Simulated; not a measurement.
# HgAs2O6, r2SCAN +U: a self-consistent calculation at fixed positions

Program: an electronic-structure code (development build), plane waves with its own PAW datasets. The cell is a known structure type with other elements put in, at an estimated volume. It was generated, and needn't be a real material.

## Input

Lengths are in Å, energies in eV and positions fractional. Keys for the starting density, mixing and convergence are left out.

```yaml
crystal:
  lattice:
    - [4.880662, 0.0, 0.0]
    - [-2.440331, 4.226779, 0.0]
    - [0.0, 0.0, 4.920197]
  atoms:
    - { symbol: Hg, position: [0.0, 0.0, 0.0] }
    - { symbol: As, position: [0.3333, 0.6667, 0.5] }
    - { symbol: As, position: [0.6667, 0.3333, 0.5] }
    - { symbol: O, position: [0.6243, 0.0, 0.2913] }
    - { symbol: O, position: [0.0, 0.6243, 0.2913] }
    - { symbol: O, position: [0.3757, 0.3757, 0.2913] }
    - { symbol: O, position: [0.0, 0.3757, 0.7087] }
    - { symbol: O, position: [0.3757, 0.0, 0.7087] }
    - { symbol: O, position: [0.6243, 0.6243, 0.7087] }
kpoints:
  mp_grid: { grid: [4, 4, 4], shift: [0.0, 0.0, 0.0] }
magnetization:
  spin_polarized: false
scf:
  occupations: { method: fermi_dirac }
  lower_state_search: "off"
hamiltonian:
  pseudopotentials: { kind: paw }
  xc: r2scan
  hubbard:
    projectors: all-electron-ortho-atomic
    sites: [{ species: As, l: p, u_eff: 5.82 }]
basis:
  ecutwfc: 500
```

## Result

- Free energy: -26955.4394 eV per cell, -2995.0488 eV per atom (its zero depends on the PAW datasets)
- Energy extrapolated to zero smearing: -26955.4393 eV per cell
- Valence electrons: 86
- k-points at the start of the run: 24
- Spin: not polarised

Electrons near each atom are the smooth valence density's integral over a sphere (radii in Å: Hg 1.40, As 1.40, O 0.95). The spheres may overlap, only waves up to 11 Å⁻¹ are summed, and the values aren't ionic charges.

| Atom | Electrons |
|---|---|
| Hg 1 | 18.42 |
| As 2 | 16.04 |
| As 3 | 16.04 |
| O 4 | 5.82 |
| O 5 | 5.82 |
| O 6 | 5.82 |
| O 7 | 5.82 |
| O 8 | 5.82 |
| O 9 | 5.82 |

Eigenvalues of the Hubbard occupation matrices (for one spin):

- As 2 4p: 0.31 0.31 0.31
- As 3 4p: 0.31 0.31 0.31

Long-wave Fourier components of the smooth valence density, as its integral over the cell times exp(-iG·r), in electrons:

| h k l | d, Å | Re | Im |
|---|---|---|---|
| 0 0 1 | 4.920 | -16.5 | 0.00 |
| 0 1 0 | 4.227 | -0.55 | 0.00 |
| 1 0 0 | 4.227 | -0.55 | 0.00 |
| 1 -1 0 | 4.227 | -0.56 | 0.00 |
| 0 1 1 | 3.206 | 24.2 | 0.00 |
| 0 1 -1 | 3.206 | 24.2 | 0.00 |
| 1 0 1 | 3.206 | 24.2 | 0.00 |
| 1 0 -1 | 3.206 | 24.2 | 0.00 |
| 1 -1 1 | 3.206 | 24.2 | 0.00 |
| 1 -1 -1 | 3.206 | 24.2 | 0.00 |
| 0 0 2 | 2.460 | 7.58 | 0.00 |
| 1 1 0 | 2.440 | 16.4 | 0.00 |
| 1 -2 0 | 2.440 | 16.4 | 0.00 |
| 2 -1 0 | 2.440 | 16.4 | 0.00 |

This state isn't known to be the ground state.
